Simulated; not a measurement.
# Ca8Ba4H4, a composed functional: a self-consistent calculation at fixed positions

Program: an electronic-structure code (development build), plane waves with its own PAW datasets. The cell is a known structure type with other elements put in, then strained and with its atoms displaced. It was generated, and needn't be a real material.

## Input

Lengths are in Å, energies in eV and positions fractional. Keys for the starting density, mixing and convergence are left out.

```yaml
crystal:
  lattice:
    - [0.148445, 5.881613, 5.83689]
    - [5.897218, 0.140227, 5.845109]
    - [5.840193, 5.832806, 0.197252]
  atoms:
    - { symbol: Ca, position: [0.233684, 0.245241, 0.248412] }
    - { symbol: Ca, position: [0.232446, 0.745624, 0.762706] }
    - { symbol: Ca, position: [0.230145, 0.25254, 0.783576] }
    - { symbol: Ca, position: [0.772129, 0.211276, 0.766999] }
    - { symbol: Ca, position: [0.783406, 0.227031, 0.253779] }
    - { symbol: Ca, position: [0.758473, 0.786294, 0.747654] }
    - { symbol: Ca, position: [0.245396, 0.773897, 0.241569] }
    - { symbol: Ca, position: [0.754731, 0.762973, 0.224305] }
    - { symbol: Ba, position: [0.990529, 0.002962, 0.991272] }
    - { symbol: Ba, position: [0.490616, 0.003645, 0.003343] }
    - { symbol: Ba, position: [0.987755, 0.004779, 0.51107] }
    - { symbol: Ba, position: [0.004035, 0.500184, 0.008687] }
    - { symbol: H, position: [0.495835, 0.498279, 0.494611] }
    - { symbol: H, position: [0.004801, 0.496701, 0.505282] }
    - { symbol: H, position: [0.493356, 0.496809, 0.01118] }
    - { symbol: H, position: [0.501693, 0.998874, 0.494748] }
kpoints:
  mp_grid: { grid: [3, 3, 3], shift: [0.5, 0.0, 0.5] }
magnetization:
  spin_polarized: false
scf:
  occupations: { method: gaussian, width: 0.1231 }
  lower_state_search: "off"
hamiltonian:
  pseudopotentials: { kind: paw }
  xc: { exchange: r2scan, correlation: pbesol }
basis:
  ecutwfc: 500
```

## Result

- Free energy: -38543.1732 eV per cell, -2408.9483 eV per atom (its zero depends on the PAW datasets)
- Energy extrapolated to zero smearing: -38543.1508 eV per cell
- Valence electrons: 124
- k-points at the start of the run: 14
- Spin: not polarised

Electrons near each atom are the smooth valence density's integral over a sphere (radii in Å: Ca 1.40, Ba 1.40, H 0.66). The spheres may overlap, only waves up to 11 Å⁻¹ are summed, and the values aren't ionic charges.

| Atom | Electrons |
|---|---|
| Ca 1 | 8.69 |
| Ca 2 | 8.67 |
| Ca 3 | 8.68 |
| Ca 4 | 8.83 |
| Ca 5 | 8.70 |
| Ca 6 | 8.77 |
| Ca 7 | 8.62 |
| Ca 8 | 8.70 |
| Ba 9 | 7.85 |
| Ba 10 | 7.83 |
| Ba 11 | 7.90 |
| Ba 12 | 7.84 |
| H 13 | 0.53 |
| H 14 | 0.54 |
| H 15 | 0.54 |
| H 16 | 0.54 |

Long-wave Fourier components of the smooth valence density, as its integral over the cell times exp(-iG·r), in electrons:

| h k l | d, Å | Re | Im |
|---|---|---|---|
| 1 1 1 | 6.855 | -20.8 | 1.66 |
| 0 1 0 | 6.637 | 21.0 | -0.61 |
| 1 0 0 | 6.625 | 20.7 | 0.25 |
| 0 0 1 | 6.549 | 18.7 | 0.16 |
| 0 1 1 | 5.791 | -0.08 | 1.11 |
| 1 0 1 | 5.784 | -0.11 | -0.47 |
| 1 1 0 | 5.737 | 0.31 | 2.40 |
| 1 2 1 | 4.150 | -1.26 | -1.52 |
| 2 1 1 | 4.141 | -0.96 | 1.11 |
| 1 1 2 | 4.123 | -0.71 | 1.60 |
| 1 -1 0 | 4.062 | 0.88 | 7.14 |
| 0 1 -1 | 4.009 | 0.52 | -1.25 |
| 1 0 -1 | 4.006 | 0.82 | -2.42 |
| 1 2 2 | 3.549 | 5.92 | -0.82 |

This state isn't known to be the ground state.
